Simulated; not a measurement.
# Sr2S2Se2, a composed functional: a self-consistent calculation at fixed positions

Program: an electronic-structure code (development build), plane waves with its own PAW datasets. The cell is a known structure type with other elements put in, then strained and with its atoms displaced. It was generated, and needn't be a real material.

## Input

Lengths are in Å, energies in eV and positions fractional. Keys for the starting density, mixing and convergence are left out.

```yaml
crystal:
  lattice:
    - [3.200406, 3.258572, -0.040892]
    - [3.136242, -3.195569, -0.018687]
    - [1.90314, 0.043877, -7.709407]
  atoms:
    - { symbol: Sr, position: [0.305653, 0.299269, 0.792047] }
    - { symbol: Sr, position: [0.630844, 0.730392, 0.227078] }
    - { symbol: S, position: [0.845826, 0.948415, 0.610177] }
    - { symbol: S, position: [0.142833, 0.13822, 0.389617] }
    - { symbol: Se, position: [0.216538, 0.728713, 0.004024] }
    - { symbol: Se, position: [0.796749, 0.249092, 0.985695] }
kpoints:
  mp_grid: { grid: [2, 2, 1], shift: [0, 0, 0] }
magnetization:
  spin_polarized: false
scf:
  occupations: { method: methfessel_paxton, width: 0.1359 }
hamiltonian:
  pseudopotentials: { kind: paw }
  xc:
    exchange: pbe
    correlation: pbe
    exx: [{ coeff: 0.301, omega: 0.854 }, { coeff: 0.065 }]
basis:
  ecutwfc: 420
```

## Result

The hybrid ran on the mesh above. Its free energy and density were then corrected to a 4×4×3 mesh, by adding the change that a PBE run showed between the two meshes.

- Free energy: -19845.0121 eV per cell, -3307.5020 eV per atom (its zero depends on the PAW datasets)
- Valence electrons: 64
- k-points at the start of the run: 4
- Spin: not polarised

Electrons near each atom are the smooth valence density's integral over a sphere (radii in Å: Sr 1.40, S 1.32, Se 1.40). The spheres may overlap, only waves up to 11 Å⁻¹ are summed, and the values aren't ionic charges.

| Atom | Electrons |
|---|---|
| Sr 1 | 8.26 |
| Sr 2 | 8.10 |
| S 3 | 5.35 |
| S 4 | 5.36 |
| Se 5 | 15.09 |
| Se 6 | 15.11 |

Long-wave Fourier components of the smooth valence density, as its integral over the cell times exp(-iG·r), in electrons:

| h k l | d, Å | Re | Im |
|---|---|---|---|
| 0 0 1 | 7.691 | 25.3 | 0.78 |
| 1 0 0 | 4.487 | 4.84 | -1.54 |
| 0 1 0 | 4.408 | 2.14 | -1.76 |
| 1 0 1 | 4.234 | 6.44 | 0.92 |
| 0 1 1 | 4.149 | 3.71 | 0.28 |
| 0 0 2 | 3.845 | 15.2 | 2.92 |
| 1 0 -1 | 3.595 | -2.35 | -3.27 |
| 0 1 -1 | 3.566 | -15.9 | 0.78 |
| 1 0 2 | 3.233 | 16.6 | 0.93 |
| 1 -1 0 | 3.227 | -8.14 | 6.86 |
| 0 1 2 | 3.186 | 10.7 | -2.19 |
| 1 1 1 | 3.131 | 10.2 | 1.78 |
| 1 1 0 | 3.068 | 14.4 | -0.16 |
| 1 -1 1 | 2.982 | -21.3 | 1.45 |

This state isn't known to be the ground state.
